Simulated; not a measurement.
# RbFe4O6, PBE +U: a self-consistent calculation at fixed positions

Program: an electronic-structure code (development build), plane waves with its own PAW datasets. The cell is a known structure type with other elements put in, at an estimated volume. It was generated, and needn't be a real material.

## Input

Lengths are in Å, energies in eV and positions fractional. Keys for the starting density, mixing and convergence are left out.

```yaml
crystal:
  lattice:
    - [4.04469728, 0.0, 0.0]
    - [0.0, 4.04469728, 0.0]
    - [0.0, 0.0, 8.06672619]
  atoms:
    - { symbol: Rb, position: [0.0, 0.0, 0.0], spin: 0.0 }
    - { symbol: Fe, position: [0.0, 0.5, 0.5], spin: 4.0 }
    - { symbol: Fe, position: [0.5, 0.0, 0.5], spin: 4.0 }
    - { symbol: Fe, position: [0.5, 0.5, 0.2418], spin: 4.0 }
    - { symbol: Fe, position: [0.5, 0.5, 0.7582], spin: -4.0 }
    - { symbol: O, position: [0.5, 0.5, 0.0], spin: 0.0 }
    - { symbol: O, position: [0.5, 0.0, 0.247], spin: 0.0 }
    - { symbol: O, position: [0.0, 0.5, 0.247], spin: 0.0 }
    - { symbol: O, position: [0.5, 0.0, 0.753], spin: 0.0 }
    - { symbol: O, position: [0.0, 0.5, 0.753], spin: 0.0 }
    - { symbol: O, position: [0.0, 0.0, 0.5], spin: 0.0 }
kpoints:
  mp_grid: { grid: [5, 5, 3], shift: [0.0, 0.0, 0.0] }
magnetization:
  spin_polarized: true
scf:
  occupations: { method: fermi_dirac }
hamiltonian:
  pseudopotentials: { kind: paw }
  xc: pbe
  hubbard:
    projectors: all-electron-ortho-atomic
    sites: [{ species: Fe, l: d, u_eff: 2.36 }]
basis:
  ecutwfc: 420
```

## Result

- Free energy: -24584.8403 eV per cell, -2234.9855 eV per atom (its zero depends on the PAW datasets)
- Energy extrapolated to zero smearing: -24584.8021 eV per cell
- Valence electrons: 109
- k-points at the start of the run: 38 (the crystal's symmetry wasn't imposed)
- Spin: collinear
- Total spin moment of the cell: about 6.9 μB

Electrons near each atom are the smooth valence density's integral over a sphere (radii in Å: Rb 1.40, Fe 1.40, O 0.95). The spheres may overlap, only waves up to 11 Å⁻¹ are summed, and the values aren't ionic charges. The spin moments are the program's own, from other spheres that don't overlap.

| Atom | Electrons | Spin moment, μB |
|---|---|---|
| Rb 1 | 7.57 | 0.00 |
| Fe 2 | 15.62 | 3.06 |
| Fe 3 | 15.62 | 3.06 |
| Fe 4 | 15.72 | 3.44 |
| Fe 5 | 15.72 | -3.44 |
| O 6 | 5.58 | -0.03 |
| O 7 | 5.61 | 0.20 |
| O 8 | 5.61 | 0.20 |
| O 9 | 5.61 | -0.11 |
| O 10 | 5.61 | -0.11 |
| O 11 | 5.67 | 0.12 |

Long-wave Fourier components of the smooth valence density, as its integral over the cell times exp(-iG·r), in electrons:

| h k l | d, Å | Re | Im |
|---|---|---|---|
| 0 0 1 | 8.067 | -20.0 | -0.01 |
| 0 1 0 | 4.045 | -19.8 | 0.00 |
| 1 0 0 | 4.045 | -19.8 | 0.00 |
| 0 0 2 | 4.033 | -4.34 | 0.02 |
| 0 1 1 | 3.616 | -5.87 | 0.01 |
| 0 1 -1 | 3.616 | -5.87 | -0.01 |
| 1 0 1 | 3.616 | -5.87 | 0.01 |
| 1 0 -1 | 3.616 | -5.87 | -0.01 |
| 1 1 0 | 2.860 | -4.74 | 0.00 |
| 1 -1 0 | 2.860 | -4.74 | 0.00 |
| 0 1 2 | 2.856 | 25.3 | -0.02 |
| 0 1 -2 | 2.856 | 25.3 | 0.02 |
| 1 0 2 | 2.856 | 25.3 | -0.02 |
| 1 0 -2 | 2.856 | 25.3 | 0.02 |

This state isn't known to be the ground state.
